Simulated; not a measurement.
# S2Ag2Cu2, PBE +U with spin-orbit coupling: a self-consistent calculation at fixed positions

Program: an electronic-structure code (development build), plane waves with its own PAW datasets. The cell matches entry 8103391 of the Crystallography Open Database, at 0.974 times its volume per atom.

## Input

Lengths are in Å, energies in eV and positions fractional. Keys for the starting density, mixing and convergence are left out.

```yaml
crystal:
  lattice:
    - [2.012196, 3.300794, 0.0]
    - [2.012196, -3.300794, 0.0]
    - [0.0, 0.0, -7.919923]
  atoms:
    - { symbol: S, position: [0.8, 0.2, 0.75] }
    - { symbol: S, position: [0.2, 0.8, 0.25] }
    - { symbol: Ag, position: [0.0, 0.0, 0.0] }
    - { symbol: Ag, position: [0.0, 0.0, 0.5] }
    - { symbol: Cu, position: [0.46, 0.54, 0.75], spin: 1, spin_axis: [0.0, 0.0, -1.0] }
    - { symbol: Cu, position: [0.54, 0.46, 0.25], spin: 1, spin_axis: [0.0, 0.0, -1.0] }
kpoints:
  mp_grid: { grid: [5, 5, 3], shift: [0.5, 0.5, 0.0] }
magnetization:
  noncollinear: true
  spin_orbit: true
scf:
  occupations: { method: fermi_dirac }
hamiltonian:
  pseudopotentials: { kind: paw_fr }
  xc: pbe
  hubbard:
    projectors: all-electron-ortho-atomic
    sites: [{ species: Cu, l: d, u_eff: 4.44 }]
total_charge: -1
basis:
  ecutwfc: 420
```

## Result

- Free energy: -30227.9818 eV per cell, -5037.9970 eV per atom (its zero depends on the PAW datasets)
- Energy extrapolated to zero smearing: -30227.9466 eV per cell
- Valence electrons: 89
- k-points at the start of the run: 18
- Spin: spinor wavefunctions, with every site's spin moment under 0.01 μB

Electrons near each atom are the smooth valence density's integral over a sphere (radii in Å: S 1.32, Ag 1.40, Cu 1.40). The spheres may overlap, only waves up to 11 Å⁻¹ are summed, and the values aren't ionic charges.

| Atom | Electrons |
|---|---|
| S 1 | 5.69 |
| S 2 | 5.69 |
| Ag 3 | 18.20 |
| Ag 4 | 18.20 |
| Cu 5 | 18.92 |
| Cu 6 | 18.92 |

Eigenvalues of the Hubbard occupation matrices (spin and orbital together):

- Cu 5 3d: 0.98 0.98 0.98 0.98 0.98 0.98 0.99 0.99 0.99 0.99
- Cu 6 3d: 0.98 0.98 0.98 0.98 0.98 0.98 0.99 0.99 0.99 0.99

Long-wave Fourier components of the smooth valence density, as its integral over the cell times exp(-iG·r), in electrons:

| h k l | d, Å | Re | Im |
|---|---|---|---|
| 0 0 2 | 3.960 | -10.1 | 0.00 |
| 0 1 0 | 3.436 | -0.42 | 0.00 |
| 1 0 0 | 3.436 | -0.42 | 0.00 |
| 1 -1 0 | 3.301 | 48.7 | 0.00 |
| 0 1 1 | 3.152 | -2.02 | 0.00 |
| 0 1 -1 | 3.152 | 2.02 | 0.00 |
| 1 0 1 | 3.152 | 2.02 | 0.00 |
| 1 0 -1 | 3.152 | -2.02 | 0.00 |
| 1 -1 1 | 3.047 | -17.3 | 0.00 |
| 1 -1 -1 | 3.047 | 17.3 | 0.00 |
| 0 1 2 | 2.595 | 47.5 | 0.00 |
| 0 1 -2 | 2.595 | 47.5 | 0.00 |
| 1 0 2 | 2.595 | 47.5 | 0.00 |
| 1 0 -2 | 2.595 | 47.5 | 0.00 |

This state isn't known to be the ground state.
